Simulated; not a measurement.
# Tm3Os15, PBE: a self-consistent calculation at fixed positions

Program: an electronic-structure code (development build), plane waves with its own PAW datasets. The cell is a slab in vacuum. It was generated, and needn't be a real material.

## Input

Lengths are in Å, energies in eV and positions fractional. Keys for the starting density, mixing and convergence are left out.

```yaml
crystal:
  lattice:
    - [6.534568, 0.0, 0.0]
    - [-0.70417, -6.350693, 0.0]
    - [0.0, 0.0, 18.184656]
  atoms:
    - { symbol: Tm, position: [0.704578, 0.272611, 0.083174] }
    - { symbol: Tm, position: [0.355613, 0.616372, 0.203808] }
    - { symbol: Tm, position: [0.994551, 0.976796, 0.317895] }
    - { symbol: Os, position: [0.063803, 0.595233, 0.084957] }
    - { symbol: Os, position: [0.664086, 0.944726, 0.203509] }
    - { symbol: Os, position: [0.332874, 0.311847, 0.319208] }
    - { symbol: Os, position: [0.387112, 0.942163, 0.086835] }
    - { symbol: Os, position: [0.012704, 0.281877, 0.200417] }
    - { symbol: Os, position: [0.662155, 0.640073, 0.319787] }
    - { symbol: Os, position: [0.22173, 0.259119, 0.084539] }
    - { symbol: Os, position: [0.856678, 0.619369, 0.202785] }
    - { symbol: Os, position: [0.467843, 0.970956, 0.319312] }
    - { symbol: Os, position: [0.420482, 0.602945, 0.028578] }
    - { symbol: Os, position: [0.020289, 0.934091, 0.143797] }
    - { symbol: Os, position: [0.668888, 0.306211, 0.261326] }
    - { symbol: Os, position: [0.732243, 0.762868, 0.088113] }
    - { symbol: Os, position: [0.351467, 0.121378, 0.201581] }
    - { symbol: Os, position: [0.977344, 0.479008, 0.319636] }
kpoints:
  mp_grid: { grid: [3, 3, 1], shift: [0.0, 0.0, 0.0] }
magnetization:
  spin_polarized: false
scf:
  occupations: { method: fermi_dirac }
  lower_state_search: "off"
hamiltonian:
  pseudopotentials: { kind: paw }
  xc: pbe
basis:
  ecutwfc: 420
```

## Result

- Free energy: -209480.4895 eV per cell, -11637.8050 eV per atom (its zero depends on the PAW datasets)
- Energy extrapolated to zero smearing: -209479.7400 eV per cell
- Valence electrons: 309
- k-points at the start of the run: 5
- Spin: not polarised

Electrons near each atom are the smooth valence density's integral over a sphere (radii in Å: Tm 1.40, Os 1.40). The spheres may overlap, only waves up to 11 Å⁻¹ are summed, and the values aren't ionic charges.

| Atom | Electrons |
|---|---|
| Tm 1 | 21.00 |
| Tm 2 | 21.15 |
| Tm 3 | 20.99 |
| Os 4 | 15.24 |
| Os 5 | 15.56 |
| Os 6 | 15.12 |
| Os 7 | 15.37 |
| Os 8 | 15.48 |
| Os 9 | 15.22 |
| Os 10 | 15.31 |
| Os 11 | 15.79 |
| Os 12 | 15.13 |
| Os 13 | 15.00 |
| Os 14 | 15.76 |
| Os 15 | 15.75 |
| Os 16 | 15.52 |
| Os 17 | 15.76 |
| Os 18 | 15.22 |

Long-wave Fourier components of the smooth valence density, as its integral over the cell times exp(-iG·r), in electrons:

| h k l | d, Å | Re | Im |
|---|---|---|---|
| 0 0 1 | 18.185 | 86.8 | -234 |
| 0 0 2 | 9.092 | -85.5 | -72.9 |
| 1 0 0 | 6.495 | -7.04 | 3.04 |
| 0 1 0 | 6.351 | -3.36 | -0.40 |
| 1 0 1 | 6.116 | -2.62 | -6.34 |
| 1 0 -1 | 6.116 | -15.5 | -4.51 |
| 0 0 3 | 6.062 | 13.1 | -7.30 |
| 0 1 1 | 5.996 | -11.8 | 2.59 |
| 0 1 -1 | 5.996 | -3.04 | 9.44 |
| 1 0 2 | 5.285 | -11.9 | -8.94 |
| 1 0 -2 | 5.285 | -4.44 | -9.65 |
| 0 1 2 | 5.206 | -4.53 | 7.74 |
| 0 1 -2 | 5.206 | -13.3 | 8.94 |
| 1 -1 0 | 4.814 | 6.89 | -0.94 |

This state isn't known to be the ground state.
